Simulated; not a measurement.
# Sr2Si2, a composed functional: a self-consistent calculation at fixed positions

Program: an electronic-structure code (development build), plane waves with its own PAW datasets. The cell is disordered. It was generated, and needn't be a real material.

## Input

Lengths are in Å, energies in eV and positions fractional. Keys for the starting density, mixing and convergence are left out.

```yaml
crystal:
  lattice:
    - [5.532188, -0.543974, -0.340485]
    - [0.421305, 5.402963, 0.240841]
    - [-0.557518, 1.274722, 3.799068]
  atoms:
    - { symbol: Sr, position: [0.152845, 0.371947, 0.494837] }
    - { symbol: Sr, position: [0.785119, 0.949188, 0.983718] }
    - { symbol: Si, position: [0.704887, 0.543724, 0.645911] }
    - { symbol: Si, position: [0.566996, 0.343344, 0.18989] }
kpoints:
  mp_grid: { grid: [4, 4, 5], shift: [0.5, 0.0, 0.0] }
magnetization:
  spin_polarized: false
scf:
  occupations: { method: fermi_dirac, width: 0.0117 }
  lower_state_search: "off"
hamiltonian:
  pseudopotentials: { kind: paw }
  xc: { exchange: { rpbe: 0.18, pbe: 0.82 }, correlation: pbesol }
basis:
  ecutwfc: 420
```

## Result

- Free energy: -8382.3963 eV per cell, -2095.5991 eV per atom (its zero depends on the PAW datasets)
- Energy extrapolated to zero smearing: -8382.3957 eV per cell
- Valence electrons: 28
- k-points at the start of the run: 40
- Spin: not polarised

Electrons near each atom are the smooth valence density's integral over a sphere (radii in Å: Sr 1.40, Si 1.40). The spheres may overlap, only waves up to 11 Å⁻¹ are summed, and the values aren't ionic charges.

| Atom | Electrons |
|---|---|
| Sr 1 | 8.15 |
| Sr 2 | 8.19 |
| Si 3 | 3.46 |
| Si 4 | 3.43 |

Long-wave Fourier components of the smooth valence density, as its integral over the cell times exp(-iG·r), in electrons:

| h k l | d, Å | Re | Im |
|---|---|---|---|
| 1 0 0 | 5.417 | 2.49 | 5.14 |
| 0 1 0 | 5.083 | -2.28 | -4.46 |
| 1 1 0 | 3.822 | -4.93 | 6.00 |
| 0 0 1 | 3.695 | -0.54 | 0.14 |
| 0 1 1 | 3.656 | 7.77 | 5.10 |
| 1 -1 0 | 3.600 | 5.05 | 7.38 |
| 1 0 -1 | 3.446 | -0.86 | 7.71 |
| 1 -1 -1 | 3.331 | 1.91 | -1.01 |
| 1 1 1 | 2.798 | 4.74 | 3.73 |
| 1 0 1 | 2.768 | -2.50 | 7.71 |
| 2 0 0 | 2.708 | -5.36 | -2.73 |
| 0 1 -1 | 2.590 | 7.36 | 3.42 |
| 0 2 1 | 2.550 | 3.33 | -0.35 |
| 0 2 0 | 2.542 | 2.92 | 6.27 |

This state isn't known to be the ground state.
